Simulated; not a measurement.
# SmS6, a composed functional: a self-consistent calculation at fixed positions

Program: an electronic-structure code (development build), plane waves with its own PAW datasets. The system is an isolated atom, molecule or cluster in a periodic box.

## Input

Lengths are in Å, energies in eV and positions fractional. Keys for the starting density, mixing and convergence are left out.

```yaml
crystal:
  lattice:
    - [16.589584, 0.0, 0.0]
    - [0.0, 16.701903, 0.0]
    - [0.0, 0.0, 16.827619]
  atoms:
    - { symbol: Sm, position: [0.498271729, 0.498247762, 0.499467002], spin: 5 }
    - { symbol: S, position: [0.47257737, 0.510824053, 0.352862608] }
    - { symbol: S, position: [0.357925652, 0.537341362, 0.528726051] }
    - { symbol: S, position: [0.526472845, 0.488212268, 0.647137392] }
    - { symbol: S, position: [0.642074348, 0.46354829, 0.47269231] }
    - { symbol: S, position: [0.539036577, 0.644481386, 0.502661212] }
    - { symbol: S, position: [0.461557289, 0.355518614, 0.496391979] }
kpoints:
  mp_grid: { grid: [1, 1, 1], shift: [0.0, 0.0, 0.0] }
magnetization:
  spin_polarized: true
scf:
  occupations: { method: fermi_dirac }
hamiltonian:
  pseudopotentials: { kind: paw }
  xc: { exchange: r2scan, correlation: pbe }
basis:
  ecutwfc: 500
```

## Result

- Free energy: -13684.0786 eV per cell, -1954.8684 eV per atom (its zero depends on the PAW datasets)
- Energy extrapolated to zero smearing: -13683.9908 eV per cell
- Valence electrons: 52
- k-points at the start of the run: 1
- Spin: collinear
- Total spin moment of the cell: about -4.0 μB

Electrons near each atom are the smooth valence density's integral over a sphere (radii in Å: Sm 1.40, S 1.32). The spheres may overlap, only waves up to 11 Å⁻¹ are summed, and the values aren't ionic charges. The spin moments are the program's own, from other spheres that don't overlap.

| Atom | Electrons | Spin moment, μB |
|---|---|---|
| Sm 1 | 14.15 | 4.78 |
| S 2 | 4.97 | -1.05 |
| S 3 | 5.00 | -0.99 |
| S 4 | 4.95 | -1.08 |
| S 5 | 4.99 | -1.02 |
| S 6 | 4.95 | -1.08 |
| S 7 | 5.00 | -0.99 |

Long-wave Fourier components of the smooth valence density, as its integral over the cell times exp(-iG·r), in electrons:

| h k l | d, Å | Re | Im |
|---|---|---|---|
| 0 0 1 | 16.828 | -45.8 | -0.04 |
| 0 1 0 | 16.702 | -45.7 | -0.18 |
| 1 0 0 | 16.590 | -45.7 | -0.19 |
| 0 1 1 | 11.854 | 39.9 | 0.19 |
| 0 1 -1 | 11.854 | 39.8 | 0.14 |
| 1 0 1 | 11.814 | 39.9 | 0.21 |
| 1 0 -1 | 11.814 | 40.0 | 0.11 |
| 1 1 0 | 11.770 | 40.0 | 0.38 |
| 1 -1 0 | 11.770 | 40.0 | -0.01 |
| 1 1 1 | 9.645 | -34.6 | -0.35 |
| 1 1 -1 | 9.645 | -34.3 | -0.32 |
| 1 -1 1 | 9.645 | -34.4 | -0.05 |
| 1 -1 -1 | 9.645 | -34.8 | 0.08 |
| 0 0 2 | 8.414 | 32.4 | 0.07 |

This state isn't known to be the ground state.
